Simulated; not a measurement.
# Yb2Si2Ho, PBE: a self-consistent calculation at fixed positions

Program: an electronic-structure code (development build), plane waves with its own PAW datasets. The cell is a known structure type with other elements put in, then strained and with its atoms displaced. It was generated, and needn't be a real material.

## Input

Lengths are in Å, energies in eV and positions fractional. Keys for the starting density, mixing and convergence are left out.

```yaml
crystal:
  lattice:
    - [-0.003729, 4.453628, -0.081046]
    - [4.601412, -0.003729, 0.081012]
    - [2.201257, 2.322575, -5.573335]
  atoms:
    - { symbol: Yb, position: [0.736436, 0.225679, 0.52173] }
    - { symbol: Yb, position: [0.255065, 0.747513, 0.485416] }
    - { symbol: Si, position: [0.412842, 0.427392, 0.226017] }
    - { symbol: Si, position: [0.636234, 0.588142, 0.779067] }
    - { symbol: Ho, position: [0.003123, 0.009423, 0.986282] }
kpoints:
  mp_grid: { grid: [5, 4, 3], shift: [0.0, 0.0, 0.5] }
magnetization:
  spin_polarized: false
scf:
  occupations: { method: fermi_dirac }
  lower_state_search: "off"
hamiltonian:
  pseudopotentials: { kind: paw }
  xc: pbe
basis:
  ecutwfc: 420
```

## Result

- Free energy: -40179.4378 eV per cell, -8035.8876 eV per atom (its zero depends on the PAW datasets)
- Energy extrapolated to zero smearing: -40178.9929 eV per cell
- Valence electrons: 77
- k-points at the start of the run: 31
- Spin: not polarised

Electrons near each atom are the smooth valence density's integral over a sphere (radii in Å: Yb 1.40, Si 1.40, Ho 1.40). The spheres may overlap, only waves up to 11 Å⁻¹ are summed, and the values aren't ionic charges.

| Atom | Electrons |
|---|---|
| Yb 1 | 22.29 |
| Yb 2 | 22.34 |
| Si 3 | 3.46 |
| Si 4 | 3.46 |
| Ho 5 | 18.86 |

Long-wave Fourier components of the smooth valence density, as its integral over the cell times exp(-iG·r), in electrons:

| h k l | d, Å | Re | Im |
|---|---|---|---|
| 0 0 1 | 5.568 | -23.0 | 2.48 |
| 0 1 0 | 4.305 | 15.1 | -0.54 |
| 0 1 1 | 4.199 | 15.4 | 0.74 |
| 1 0 1 | 4.185 | 10.9 | 1.68 |
| 1 0 0 | 4.084 | 10.7 | 0.15 |
| 1 -1 0 | 3.200 | -17.3 | 2.26 |
| 1 1 1 | 3.197 | -17.2 | -3.47 |
| 0 1 -1 | 2.939 | 8.13 | -2.63 |
| 1 0 2 | 2.902 | 19.6 | 1.65 |
| 0 1 2 | 2.840 | 9.32 | 1.11 |
| 1 -1 1 | 2.836 | 44.9 | -0.94 |
| 1 0 -1 | 2.802 | 19.2 | -1.31 |
| 0 0 2 | 2.784 | 41.4 | 0.88 |
| 1 1 2 | 2.774 | 43.7 | 3.30 |

This state isn't known to be the ground state.
